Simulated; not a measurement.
# EuF3Rb, LDA +U with spin-orbit coupling: a self-consistent calculation at fixed positions

Program: an electronic-structure code (development build), plane waves with its own PAW datasets. The cell is a known structure type with other elements put in, at an estimated volume. It was generated, and needn't be a real material.

## Input

Lengths are in Å, energies in eV and positions fractional. Keys for the starting density, mixing and convergence are left out.

```yaml
crystal:
  lattice:
    - [5.03824413, 0.0, 0.0]
    - [0.0, 5.03824413, 0.0]
    - [0.0, 0.0, 5.03824413]
  atoms:
    - { symbol: Eu, position: [0.0, 0.0, 0.0] }
    - { symbol: F, position: [0.5, 0.0, 0.0] }
    - { symbol: F, position: [0.0, 0.5, 0.0] }
    - { symbol: F, position: [0.0, 0.0, 0.5] }
    - { symbol: Rb, position: [0.5, 0.5, 0.5] }
kpoints:
  mp_grid: { grid: [4, 4, 4], shift: [0.5, 0.5, 0.5] }
magnetization:
  noncollinear: true
  spin_orbit: true
scf:
  occupations: { method: fermi_dirac }
hamiltonian:
  pseudopotentials: { kind: paw_fr }
  xc: lda
  hubbard:
    projectors: all-electron-ortho-atomic
    sites: [{ species: Eu, l: f, u: 5.45, j: 0.67 }]
basis:
  ecutwfc: 420
```

## Result

- Free energy: -14129.9737 eV per cell, -2825.9947 eV per atom (its zero depends on the PAW datasets)
- Energy extrapolated to zero smearing: -14129.8932 eV per cell
- Valence electrons: 47
- k-points at the start of the run: 32 (the crystal's symmetry wasn't imposed)
- Spin: spinor wavefunctions, with every site's spin moment under 0.01 μB

Electrons near each atom are the smooth valence density's integral over a sphere (radii in Å: Eu 1.40, F 0.96, Rb 1.40). The spheres may overlap, only waves up to 11 Å⁻¹ are summed, and the values aren't ionic charges.

| Atom | Electrons |
|---|---|
| Eu 1 | 14.54 |
| F 2 | 6.63 |
| F 3 | 6.63 |
| F 4 | 6.63 |
| Rb 5 | 7.41 |

Eigenvalues of the Hubbard occupation matrices (spin and orbital together):

- Eu 1 4f: 0.00 0.00 0.00 0.00 0.01 0.01 0.28 0.28 1.00 1.00 1.00 1.00 1.00 1.00

Long-wave Fourier components of the smooth valence density, as its integral over the cell times exp(-iG·r), in electrons:

| h k l | d, Å | Re | Im |
|---|---|---|---|
| 0 0 1 | 5.038 | 13.3 | 0.00 |
| 0 1 0 | 5.038 | 13.3 | 0.00 |
| 1 0 0 | 5.038 | 13.3 | 0.00 |
| 0 1 1 | 3.563 | 9.99 | 0.00 |
| 0 1 -1 | 3.563 | 10.0 | 0.00 |
| 1 0 1 | 3.563 | 10.0 | 0.00 |
| 1 0 -1 | 3.563 | 9.99 | 0.00 |
| 1 1 0 | 3.563 | 9.99 | 0.00 |
| 1 -1 0 | 3.563 | 10.0 | 0.00 |
| 1 1 1 | 2.909 | -10.8 | 0.00 |
| 1 1 -1 | 2.909 | -10.8 | 0.00 |
| 1 -1 1 | 2.909 | -10.8 | 0.00 |
| 1 -1 -1 | 2.909 | -10.8 | 0.00 |
| 0 0 2 | 2.519 | 26.2 | 0.00 |

A later search on this cell and these settings reached a state 834 meV per atom lower, so the state above isn't the ground state.
